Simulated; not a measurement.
# C2F2K2I2O2Br2, PBE: a self-consistent calculation at fixed positions

Program: an electronic-structure code (development build), plane waves with its own PAW datasets. The cell is a stack of two films. It was generated, and needn't be a real material.

## Input

Lengths are in Å, energies in eV and positions fractional. Keys for the starting density, mixing and convergence are left out.

```yaml
crystal:
  lattice:
    - [4.655166, -0.083404, -0.054228]
    - [-0.065373, 3.702601, 0.08934]
    - [-0.159396, 0.335037, 13.91586]
  atoms:
    - { symbol: C, position: [0.724453, 0.023041, 0.082383] }
    - { symbol: C, position: [0.222821, 0.982793, 0.308922] }
    - { symbol: F, position: [0.715371, 0.787651, 0.147077] }
    - { symbol: F, position: [0.241779, 0.765994, 0.389133] }
    - { symbol: K, position: [0.215989, 0.369346, 0.114103] }
    - { symbol: K, position: [0.727824, 0.338922, 0.342164] }
    - { symbol: I, position: [0.40271, 0.248311, 0.931223] }
    - { symbol: I, position: [0.900518, 0.787923, 0.810394] }
    - { symbol: O, position: [0.397212, 0.774303, 0.856275] }
    - { symbol: O, position: [0.893099, 0.272671, 0.887877] }
    - { symbol: Br, position: [0.391371, 0.762036, 0.523599] }
    - { symbol: Br, position: [0.868652, 0.253055, 0.691095] }
kpoints:
  mp_grid: { grid: [4, 5, 2], shift: [0.0, 0.0, 0.0] }
magnetization:
  spin_polarized: false
scf:
  occupations: { method: fermi_dirac }
  lower_state_search: "off"
hamiltonian:
  pseudopotentials: { kind: paw }
  xc: pbe
basis:
  ecutwfc: 420
```

## Result

- Free energy: -26900.2124 eV per cell, -2241.6844 eV per atom (its zero depends on the PAW datasets)
- Energy extrapolated to zero smearing: -26900.0353 eV per cell
- Valence electrons: 100
- k-points at the start of the run: 22
- Spin: not polarised

Electrons near each atom are the smooth valence density's integral over a sphere (radii in Å: C 1.06, F 0.96, K 1.40, I 1.40, O 0.95, Br 1.40). The spheres may overlap, only waves up to 11 Å⁻¹ are summed, and the values aren't ionic charges.

| Atom | Electrons |
|---|---|
| C 1 | 4.57 |
| C 2 | 3.99 |
| F 3 | 6.96 |
| F 4 | 6.87 |
| K 5 | 7.98 |
| K 6 | 7.87 |
| I 7 | 15.16 |
| I 8 | 15.26 |
| O 9 | 5.62 |
| O 10 | 5.64 |
| Br 11 | 6.16 |
| Br 12 | 6.27 |

Long-wave Fourier components of the smooth valence density, as its integral over the cell times exp(-iG·r), in electrons:

| h k l | d, Å | Re | Im |
|---|---|---|---|
| 0 0 1 | 13.901 | 22.7 | 9.55 |
| 0 0 2 | 6.951 | -3.53 | 26.0 |
| 1 0 0 | 4.652 | -1.34 | 0.50 |
| 0 0 3 | 4.634 | -12.7 | -1.93 |
| 1 0 -1 | 4.441 | 2.79 | -5.44 |
| 1 0 1 | 4.383 | -8.22 | 9.29 |
| 1 0 -2 | 3.906 | -22.4 | -13.8 |
| 1 0 2 | 3.828 | -10.9 | -16.6 |
| 0 1 0 | 3.698 | 3.34 | 1.23 |
| 0 1 1 | 3.616 | -0.99 | -8.93 |
| 0 1 -1 | 3.532 | 3.35 | -13.9 |
| 0 0 4 | 3.475 | -26.4 | -5.20 |
| 0 1 2 | 3.331 | -2.69 | -8.77 |
| 1 0 -3 | 3.320 | -10.8 | 8.89 |

This state isn't known to be the ground state.
